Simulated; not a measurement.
# KAg2PS4, a composed functional: a self-consistent calculation at fixed positions

Program: an electronic-structure code (development build), plane waves with its own PAW datasets. The cell is strained, with displaced atoms. It was generated, and needn't be a real material.

## Input

Lengths are in Å, energies in eV and positions fractional. Keys for the starting density, mixing and convergence are left out.

```yaml
crystal:
  lattice:
    - [-3.364716, 3.277009, 4.109039]
    - [3.369424, -3.3363, 4.161113]
    - [3.327959, 3.299544, -4.157282]
  atoms:
    - { symbol: K, position: [0.493858, 0.510177, 0.985696] }
    - { symbol: Ag, position: [0.739202, 0.244008, 0.51219] }
    - { symbol: Ag, position: [0.250376, 0.733018, 0.495364] }
    - { symbol: P, position: [0.009749, 0.032638, 0.990299] }
    - { symbol: S, position: [0.329956, 0.316269, 0.395123] }
    - { symbol: S, position: [0.675999, 0.025181, 0.99355] }
    - { symbol: S, position: [0.995824, 0.998911, 0.674739] }
    - { symbol: S, position: [0.02986, 0.659931, 0.009009] }
kpoints:
  mp_grid: { grid: [4, 4, 4], shift: [0.0, 0.0, 0.0] }
magnetization:
  spin_polarized: false
scf:
  occupations: { method: fermi_dirac }
  lower_state_search: "off"
hamiltonian:
  pseudopotentials: { kind: paw }
  xc: { exchange: r2scan, correlation: pbesol }
basis:
  ecutwfc: 500
```

## Result

- Free energy: -21170.5613 eV per cell, -2646.3202 eV per atom (its zero depends on the PAW datasets)
- Energy extrapolated to zero smearing: -21170.5613 eV per cell
- Valence electrons: 76
- k-points at the start of the run: 36
- Spin: not polarised

Electrons near each atom are the smooth valence density's integral over a sphere (radii in Å: K 1.40, Ag 1.40, P 1.39, S 1.32). The spheres may overlap, only waves up to 11 Å⁻¹ are summed, and the values aren't ionic charges.

| Atom | Electrons |
|---|---|
| K 1 | 7.85 |
| Ag 2 | 18.02 |
| Ag 3 | 18.01 |
| P 4 | 5.49 |
| S 5 | 5.54 |
| S 6 | 5.47 |
| S 7 | 5.73 |
| S 8 | 5.32 |

Long-wave Fourier components of the smooth valence density, as the integral over the cell of the density times exp(-iG·r), in electrons:

| h k l | d, Å | Re | Im |
|---|---|---|---|
| 0 1 0 | 5.207 | -0.15 | -1.29 |
| 1 0 -1 | 5.202 | 4.11 | 1.44 |
| 0 1 -1 | 5.184 | -0.58 | 1.13 |
| 1 0 0 | 5.111 | -0.07 | -1.17 |
| 1 -1 0 | 4.718 | -18.7 | 2.43 |
| 0 0 1 | 4.666 | -18.5 | 2.66 |
| 1 1 -1 | 4.135 | -25.4 | -5.47 |
| 1 -1 -1 | 3.349 | 27.2 | -0.68 |
| 1 -1 1 | 3.288 | 26.1 | 1.03 |
| 0 2 -1 | 3.127 | 32.9 | -6.60 |
| 1 1 -2 | 3.110 | 30.2 | 11.8 |
| 2 0 -1 | 3.093 | 31.8 | -6.47 |
| 1 1 0 | 3.080 | 31.6 | 9.64 |
| 1 -2 0 | 2.825 | -1.45 | 5.69 |

This state isn't known to be the ground state.
